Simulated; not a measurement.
# O3LaV, r2SCAN: a self-consistent calculation at fixed positions

Program: an electronic-structure code (development build), plane waves with its own PAW datasets. The cell is strained, with displaced atoms. It was generated, and needn't be a real material.

## Input

Lengths are in Å, energies in eV and positions fractional. Keys for the starting density, mixing and convergence are left out.

```yaml
crystal:
  lattice:
    - [4.00797, 0.014167, -0.021733]
    - [0.014167, 4.073265, 0.009611]
    - [-0.021733, 0.009611, 4.042985]
  atoms:
    - { symbol: O, position: [0.493373, 0.479691, 0.983404] }
    - { symbol: O, position: [0.978022, 0.547781, 0.511306] }
    - { symbol: O, position: [0.522161, 0.060832, 0.489245] }
    - { symbol: La, position: [0.01741, 0.0433, 0.033613] }
    - { symbol: V, position: [0.49523, 0.491028, 0.476659] }
kpoints:
  mp_grid: { grid: [5, 5, 5], shift: [0.5, 0.5, 0.5] }
magnetization:
  spin_polarized: false
scf:
  occupations: { method: cold, width: 0.0121 }
  lower_state_search: "off"
hamiltonian:
  pseudopotentials: { kind: paw }
  xc: r2scan
basis:
  ecutwfc: 500
```

## Result

- Free energy: -10894.1532 eV per cell, -2178.8306 eV per atom (its zero depends on the PAW datasets)
- Energy extrapolated to zero smearing: -10894.1532 eV per cell
- Valence electrons: 42
- k-points at the start of the run: 63
- Spin: not polarised

Electrons near each atom are the smooth valence density's integral over a sphere (radii in Å: O 0.95, La 1.40, V 1.40). The spheres may overlap, only waves up to 11 Å⁻¹ are summed, and the values aren't ionic charges.

| Atom | Electrons |
|---|---|
| O 1 | 5.71 |
| O 2 | 5.69 |
| O 3 | 5.76 |
| La 4 | 8.05 |
| V 5 | 13.16 |

Long-wave Fourier components of the smooth valence density, as the integral over the cell of the density times exp(-iG·r), in electrons:

| h k l | d, Å | Re | Im |
|---|---|---|---|
| 0 1 0 | 4.073 | -9.47 | -3.26 |
| 0 0 1 | 4.043 | -9.10 | -2.15 |
| 1 0 0 | 4.008 | -9.12 | 0.28 |
| 0 1 1 | 2.876 | 6.73 | -1.36 |
| 1 1 0 | 2.867 | 7.55 | 3.00 |
| 0 1 -1 | 2.862 | 7.56 | -0.12 |
| 1 0 -1 | 2.862 | 7.18 | -2.11 |
| 1 -1 0 | 2.847 | 7.70 | -2.94 |
| 1 0 1 | 2.831 | 6.85 | -1.00 |
| 1 1 -1 | 2.343 | 6.05 | -2.17 |
| 1 -1 -1 | 2.340 | 6.05 | 3.81 |
| 1 1 1 | 2.334 | 5.85 | -4.37 |
| 1 -1 1 | 2.316 | 6.20 | 1.60 |
| 0 2 0 | 2.037 | 14.9 | -3.25 |

This state isn't known to be the ground state.
